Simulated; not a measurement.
# La4Ni4O6Se4, PBE +U: a self-consistent calculation at fixed positions

Program: an electronic-structure code (development build), plane waves with its own PAW datasets. The cell is a known structure type with other elements put in, at an estimated volume. It was generated, and needn't be a real material.

## Input

Lengths are in Å, energies in eV and positions fractional. Keys for the starting density, mixing and convergence are left out.

```yaml
crystal:
  lattice:
    - [0.0, 4.08217243, 0.0]
    - [4.08217243, 0.0, 0.0]
    - [4.08217143, 4.08217143, -18.48032811]
  atoms:
    - { symbol: La, position: [0.68344, 0.68344, 0.31656] }
    - { symbol: La, position: [0.68344, 0.68344, 0.81656] }
    - { symbol: La, position: [0.31656, 0.31656, 0.18344] }
    - { symbol: La, position: [0.31656, 0.31656, 0.68344] }
    - { symbol: Ni, position: [0.0, 0.5, 0.0] }
    - { symbol: Ni, position: [0.0, 0.5, 0.5] }
    - { symbol: Ni, position: [0.5, 0.0, 0.0] }
    - { symbol: Ni, position: [0.5, 0.0, 0.5] }
    - { symbol: O, position: [0.25, 0.75, 0.25] }
    - { symbol: O, position: [0.25, 0.75, 0.75] }
    - { symbol: O, position: [0.75, 0.25, 0.25] }
    - { symbol: O, position: [0.75, 0.25, 0.75] }
    - { symbol: O, position: [0.5, 0.5, 0.0] }
    - { symbol: O, position: [0.5, 0.5, 0.5] }
    - { symbol: Se, position: [0.09516, 0.09516, 0.40484] }
    - { symbol: Se, position: [0.09516, 0.09516, 0.90484] }
    - { symbol: Se, position: [0.90484, 0.90484, 0.09516] }
    - { symbol: Se, position: [0.90484, 0.90484, 0.59516] }
kpoints:
  mp_grid: { grid: [5, 5, 1], shift: [0.0, 0.0, 0.5] }
magnetization:
  spin_polarized: true
scf:
  occupations: { method: fermi_dirac, width: 0.0124 }
hamiltonian:
  pseudopotentials: { kind: paw }
  xc: pbe
  hubbard:
    projectors: all-electron-ortho-atomic
    sites: [{ species: Ni, l: d, u_eff: 3.06 }]
basis:
  ecutwfc: 420
```

## Result

- Free energy: -73655.2515 eV per cell, -4091.9584 eV per atom (its zero depends on the PAW datasets)
- Energy extrapolated to zero smearing: -73655.2515 eV per cell
- Valence electrons: 216
- k-points at the start of the run: 13 (the crystal's symmetry wasn't imposed)
- Spin: collinear

Electrons near each atom are the smooth valence density's integral over a sphere (radii in Å: La 1.40, Ni 1.38, O 0.95, Se 1.40). The spheres may overlap, only waves up to 11 Å⁻¹ are summed, and the values aren't ionic charges. The spin moments are the program's own, from other spheres that don't overlap.

| Atom | Electrons | Spin moment, μB |
|---|---|---|
| La 1 | 8.24 | 0.00 |
| La 2 | 8.24 | 0.00 |
| La 3 | 8.24 | 0.00 |
| La 4 | 8.24 | 0.00 |
| Ni 5 | 17.34 | 1.44 |
| Ni 6 | 17.34 | -1.44 |
| Ni 7 | 17.34 | -1.44 |
| Ni 8 | 17.34 | 1.44 |
| O 9 | 5.71 | -0.01 |
| O 10 | 5.71 | 0.01 |
| O 11 | 5.71 | 0.01 |
| O 12 | 5.71 | -0.01 |
| O 13 | 5.64 | 0.00 |
| O 14 | 5.64 | 0.00 |
| Se 15 | 15.08 | 0.00 |
| Se 16 | 15.08 | 0.00 |
| Se 17 | 15.08 | 0.00 |
| Se 18 | 15.08 | 0.00 |

Long-wave Fourier components of the smooth valence density, as its integral over the cell times exp(-iG·r), in electrons:

| h k l | d, Å | Re | Im |
|---|---|---|---|
| 0 0 2 | 9.240 | 54.0 | 0.00 |
| 0 0 4 | 4.620 | 53.2 | 0.00 |
| 0 1 0 | 3.986 | 22.1 | 0.00 |
| 1 0 0 | 3.986 | 22.1 | 0.00 |
| 0 1 2 | 3.986 | 22.1 | 0.00 |
| 1 0 2 | 3.986 | 22.1 | 0.00 |
| 0 1 -2 | 3.403 | -1.54 | 0.00 |
| 1 0 -2 | 3.403 | -1.54 | 0.00 |
| 0 1 4 | 3.403 | -1.54 | 0.00 |
| 1 0 4 | 3.403 | -1.54 | 0.00 |
| 0 0 6 | 3.080 | 18.6 | 0.00 |
| 1 -1 0 | 2.886 | -4.35 | 0.00 |
| 1 1 2 | 2.886 | -4.35 | 0.00 |
| 1 1 0 | 2.755 | -20.3 | 0.00 |

This state isn't known to be the ground state.
